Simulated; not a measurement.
# Sc2Cd6, PBE: a self-consistent calculation at fixed positions

Program: an electronic-structure code (development build), plane waves with its own PAW datasets. The cell is strained, with displaced atoms. It was generated, and needn't be a real material.

## Input

Lengths are in Å, energies in eV and positions fractional. Keys for the starting density, mixing and convergence are left out.

```yaml
crystal:
  lattice:
    - [3.081519, 5.288481, -0.028256]
    - [-3.066229, 5.279653, -0.024422]
    - [-0.00294, -0.023317, 4.770058]
  atoms:
    - { symbol: Sc, position: [0.305302, 0.335381, 0.23613] }
    - { symbol: Sc, position: [0.681846, 0.686604, 0.711406] }
    - { symbol: Cd, position: [0.833722, 0.775615, 0.229774] }
    - { symbol: Cd, position: [0.126419, 0.653793, 0.778029] }
    - { symbol: Cd, position: [0.313257, 0.794227, 0.2269] }
    - { symbol: Cd, position: [0.163288, 0.175548, 0.814718] }
    - { symbol: Cd, position: [0.863092, 0.311922, 0.208024] }
    - { symbol: Cd, position: [0.638961, 0.197254, 0.812265] }
kpoints:
  mp_grid: { grid: [4, 4, 4], shift: [0.0, 0.5, 0.5] }
magnetization:
  spin_polarized: false
scf:
  occupations: { method: fermi_dirac }
  lower_state_search: "off"
hamiltonian:
  pseudopotentials: { kind: paw }
  xc: pbe
basis:
  ecutwfc: 420
```

## Result

- Free energy: -53796.9160 eV per cell, -6724.6145 eV per atom (its zero depends on the PAW datasets)
- Energy extrapolated to zero smearing: -53796.8455 eV per cell
- Valence electrons: 142
- k-points at the start of the run: 32
- Spin: not polarised

Electrons near each atom are the smooth valence density's integral over a sphere (radii in Å: Sc 1.40, Cd 1.40). The spheres may overlap, only waves up to 11 Å⁻¹ are summed, and the values aren't ionic charges.

| Atom | Electrons |
|---|---|
| Sc 1 | 9.75 |
| Sc 2 | 9.65 |
| Cd 3 | 19.05 |
| Cd 4 | 19.04 |
| Cd 5 | 18.89 |
| Cd 6 | 19.06 |
| Cd 7 | 19.05 |
| Cd 8 | 18.93 |

Long-wave Fourier components of the smooth valence density, as its integral over the cell times exp(-iG·r), in electrons:

| h k l | d, Å | Re | Im |
|---|---|---|---|
| 1 0 0 | 5.321 | 16.6 | -2.04 |
| 0 1 0 | 5.307 | -3.48 | 0.69 |
| 1 1 0 | 5.284 | -0.70 | 2.24 |
| 0 0 1 | 4.770 | 23.7 | -2.27 |
| 1 0 -1 | 3.562 | -4.20 | 0.85 |
| 1 1 -1 | 3.558 | 19.6 | 4.78 |
| 0 1 -1 | 3.555 | -13.2 | -12.7 |
| 1 0 1 | 3.541 | 12.9 | -5.18 |
| 0 1 1 | 3.541 | 18.7 | -7.98 |
| 1 1 1 | 3.523 | -13.5 | -3.56 |
| 1 -1 0 | 3.074 | -13.7 | -3.69 |
| 2 1 0 | 3.060 | -15.2 | -8.80 |
| 1 2 0 | 3.053 | -13.1 | -10.6 |
| 2 0 0 | 2.660 | -32.6 | -4.31 |

This state isn't known to be the ground state.
